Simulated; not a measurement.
# O6Co2Ba2, r2SCAN: a self-consistent calculation at fixed positions

Program: an electronic-structure code (development build), plane waves with its own PAW datasets. The cell is a slab in vacuum. It was generated, and needn't be a real material.

## Input

Lengths are in Å, energies in eV and positions fractional. Keys for the starting density, mixing and convergence are left out.

```yaml
crystal:
  lattice:
    - [5.551406, 0.0, 0.0]
    - [0.066104, 4.709669, 0.0]
    - [0.0, 0.0, 20.07847023]
  atoms:
    - { symbol: O, position: [0.2415, 0.486388, 0.56952062] }
    - { symbol: O, position: [0.025633, 0.492295, 0.46462325] }
    - { symbol: O, position: [0.469293, 0.494596, 0.46516049] }
    - { symbol: Co, position: [0.243261, 0.248499, 0.5015488] }
    - { symbol: Co, position: [0.24756, 0.734683, 0.50206608] }
    - { symbol: Ba, position: [0.737226, 0.49664, 0.57666098] }
    - { symbol: Ba, position: [0.748113, 0.999289, 0.42333903] }
    - { symbol: O, position: [0.243656, 0.991653, 0.42935803] }
    - { symbol: O, position: [0.466079, 0.995963, 0.53116041] }
    - { symbol: O, position: [0.026795, 0.991619, 0.53241368] }
kpoints:
  mp_grid: { grid: [3, 4, 1], shift: [0.5, 0.0, 0.0] }
magnetization:
  spin_polarized: false
scf:
  occupations: { method: fermi_dirac }
  lower_state_search: "off"
hamiltonian:
  pseudopotentials: { kind: paw }
  xc: r2scan
efield:
  axis: 3
  dipole_correction: true
basis:
  ecutwfc: 500
```

## Result

- Free energy: -25605.4364 eV per cell, -2560.5436 eV per atom (its zero depends on the PAW datasets)
- Energy extrapolated to zero smearing: -25605.2880 eV per cell
- Valence electrons: 90
- k-points at the start of the run: 7
- Spin: not polarised

Electrons near each atom are the smooth valence density's integral over a sphere (radii in Å: O 0.95, Co 1.39, Ba 1.40). The spheres may overlap, only waves up to 11 Å⁻¹ are summed, and the values aren't ionic charges.

| Atom | Electrons |
|---|---|
| O 1 | 5.76 |
| O 2 | 5.72 |
| O 3 | 5.71 |
| Co 4 | 19.04 |
| Co 5 | 18.93 |
| Ba 6 | 7.33 |
| Ba 7 | 7.33 |
| O 8 | 5.66 |
| O 9 | 5.74 |
| O 10 | 5.74 |

Long-wave Fourier components of the smooth valence density, as its integral over the cell times exp(-iG·r), in electrons:

| h k l | d, Å | Re | Im |
|---|---|---|---|
| 0 0 1 | 20.078 | -85.2 | 0.08 |
| 0 0 2 | 10.039 | 72.3 | -0.21 |
| 0 0 3 | 6.693 | -55.0 | 0.43 |
| 1 0 0 | 5.551 | 0.86 | -32.3 |
| 1 0 1 | 5.350 | -0.57 | 32.4 |
| 1 0 -1 | 5.350 | -1.16 | 32.7 |
| 0 0 4 | 5.020 | 37.6 | -0.75 |
| 1 0 2 | 4.858 | 0.25 | -32.5 |
| 1 0 -2 | 4.858 | 1.46 | -33.0 |
| 0 1 0 | 4.710 | -1.22 | -0.37 |
| 0 1 1 | 4.585 | 1.35 | -5.25 |
| 0 1 -1 | 4.585 | 1.02 | 5.92 |
| 1 0 3 | 4.273 | 0.12 | 32.2 |
| 1 0 -3 | 4.273 | -1.75 | 32.6 |

This state isn't known to be the ground state.
